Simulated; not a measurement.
# In2CdPd4, PBEsol with spin-orbit coupling: a self-consistent calculation at fixed positions

Program: an electronic-structure code (development build), plane waves with its own PAW datasets. The cell is a known structure type with other elements put in, at an estimated volume. It was generated, and needn't be a real material.

## Input

Lengths are in Å, energies in eV and positions fractional. Keys for the starting density, mixing and convergence are left out.

```yaml
crystal:
  lattice:
    - [0.0, 5.324609, 0.0]
    - [5.324609, 0.0, 0.0]
    - [2.662305, 2.662305, -5.323748]
  atoms:
    - { symbol: In, position: [0.75, 0.25, 0.5] }
    - { symbol: Cd, position: [0.0, 0.0, 0.0] }
    - { symbol: Pd, position: [0.365, 0.405, 0.73], spin: 1, spin_axis: [0.40829, 0.40829, -0.81645] }
    - { symbol: Pd, position: [0.595, 0.095, 0.27], spin: 1, spin_axis: [0.40829, 0.40829, -0.81645] }
    - { symbol: Pd, position: [0.905, 0.865, 0.73], spin: 1, spin_axis: [0.40829, 0.40829, -0.81645] }
    - { symbol: Pd, position: [0.135, 0.635, 0.27], spin: 1, spin_axis: [0.40829, 0.40829, -0.81645] }
    - { symbol: In, position: [0.5, 0.5, 0.0] }
kpoints:
  mp_grid: { grid: [4, 4, 4], shift: [0.0, 0.0, 0.5] }
magnetization:
  noncollinear: true
  spin_orbit: true
scf:
  occupations: { method: fermi_dirac }
hamiltonian:
  pseudopotentials: { kind: paw_fr }
  xc: pbesol
basis:
  ecutwfc: 420
```

## Result

- Free energy: -46870.3970 eV per cell, -6695.7710 eV per atom (its zero depends on the PAW datasets)
- Energy extrapolated to zero smearing: -46870.3367 eV per cell
- Valence electrons: 118
- k-points at the start of the run: 64
- Spin: spinor wavefunctions, with every site's spin moment under 0.01 μB

Electrons near each atom are the smooth valence density's integral over a sphere (radii in Å: In 1.40, Cd 1.40, Pd 1.40). The spheres may overlap, only waves up to 11 Å⁻¹ are summed, and the values aren't ionic charges.

| Atom | Electrons |
|---|---|
| In 1 | 12.03 |
| Cd 2 | 19.32 |
| Pd 3 | 17.49 |
| Pd 4 | 17.49 |
| Pd 5 | 17.49 |
| Pd 6 | 17.49 |
| In 7 | 12.04 |

Long-wave Fourier components of the smooth valence density, as its integral over the cell times exp(-iG·r), in electrons:

| h k l | d, Å | Re | Im |
|---|---|---|---|
| 0 0 1 | 5.324 | 9.59 | 0.00 |
| 0 1 1 | 4.762 | 6.61 | 4.58 |
| 1 0 1 | 4.762 | 6.61 | -4.58 |
| 0 1 0 | 4.762 | 6.61 | -4.58 |
| 1 0 0 | 4.762 | 6.61 | 4.58 |
| 1 -1 0 | 3.765 | 14.5 | 0.00 |
| 1 1 1 | 3.765 | 14.5 | 0.00 |
| 1 1 2 | 3.074 | 29.1 | -46.4 |
| 1 -1 1 | 3.074 | 29.1 | 46.4 |
| 1 -1 -1 | 3.074 | 29.1 | -46.4 |
| 1 1 0 | 3.074 | 29.1 | 46.4 |
| 0 1 2 | 2.953 | 5.89 | -10.6 |
| 1 0 2 | 2.953 | 5.89 | 10.6 |
| 0 1 -1 | 2.953 | 5.89 | 10.6 |

This state isn't known to be the ground state.
